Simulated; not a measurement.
# K2F6NiNa, RPBE: a self-consistent calculation at fixed positions

Program: an electronic-structure code (development build), plane waves with its own PAW datasets. The cell is a known structure type with other elements put in, at an estimated volume. It was generated, and needn't be a real material.

## Input

Lengths are in Å, energies in eV and positions fractional. Keys for the starting density, mixing and convergence are left out.

```yaml
crystal:
  lattice:
    - [0.0, 4.172564, 4.172564]
    - [4.172564, 0.0, 4.172564]
    - [4.172564, 4.172564, 0.0]
  atoms:
    - { symbol: K, position: [0.25, 0.25, 0.25] }
    - { symbol: K, position: [0.75, 0.75, 0.75] }
    - { symbol: F, position: [0.762, 0.238, 0.238] }
    - { symbol: F, position: [0.238, 0.762, 0.238] }
    - { symbol: F, position: [0.238, 0.762, 0.762] }
    - { symbol: F, position: [0.762, 0.238, 0.762] }
    - { symbol: F, position: [0.238, 0.238, 0.762] }
    - { symbol: F, position: [0.762, 0.762, 0.238] }
    - { symbol: Ni, position: [0.0, 0.0, 0.0] }
    - { symbol: Na, position: [0.5, 0.5, 0.5] }
kpoints:
  mp_grid: { grid: [4, 4, 4], shift: [0.0, 0.0, 0.0] }
magnetization:
  spin_polarized: false
scf:
  occupations: { method: fermi_dirac }
  lower_state_search: "off"
hamiltonian:
  pseudopotentials: { kind: paw }
  xc: rpbe
basis:
  ecutwfc: 420
```

## Result

- Free energy: -15287.3358 eV per cell, -1528.7336 eV per atom (its zero depends on the PAW datasets)
- Energy extrapolated to zero smearing: -15287.2343 eV per cell
- Valence electrons: 87
- k-points at the start of the run: 8
- Spin: not polarised

Electrons near each atom are the smooth valence density's integral over a sphere (radii in Å: K 1.40, F 0.96, Ni 1.38, Na 1.40). The spheres may overlap, only waves up to 11 Å⁻¹ are summed, and the values aren't ionic charges.

| Atom | Electrons |
|---|---|
| K 1 | 7.79 |
| K 2 | 7.79 |
| F 3 | 6.68 |
| F 4 | 6.68 |
| F 5 | 6.68 |
| F 6 | 6.68 |
| F 7 | 6.68 |
| F 8 | 6.68 |
| Ni 9 | 17.73 |
| Na 10 | 8.62 |

Long-wave Fourier components of the smooth valence density, as its integral over the cell times exp(-iG·r), in electrons:

| h k l | d, Å | Re | Im |
|---|---|---|---|
| 0 0 1 | 4.818 | 10.8 | 0.00 |
| 0 1 0 | 4.818 | 10.8 | 0.00 |
| 1 0 0 | 4.818 | 10.8 | 0.00 |
| 1 1 1 | 4.818 | 10.8 | 0.00 |
| 0 1 1 | 4.173 | 22.3 | 0.00 |
| 1 0 1 | 4.173 | 22.3 | 0.00 |
| 1 1 0 | 4.173 | 22.3 | 0.00 |
| 0 1 -1 | 2.950 | 19.1 | 0.00 |
| 1 0 -1 | 2.950 | 19.1 | 0.00 |
| 1 1 2 | 2.950 | 19.1 | 0.00 |
| 1 2 1 | 2.950 | 19.1 | 0.00 |
| 1 -1 0 | 2.950 | 19.1 | 0.00 |
| 2 1 1 | 2.950 | 19.1 | 0.00 |
| 1 1 -1 | 2.516 | 5.30 | 0.00 |

This state isn't known to be the ground state.
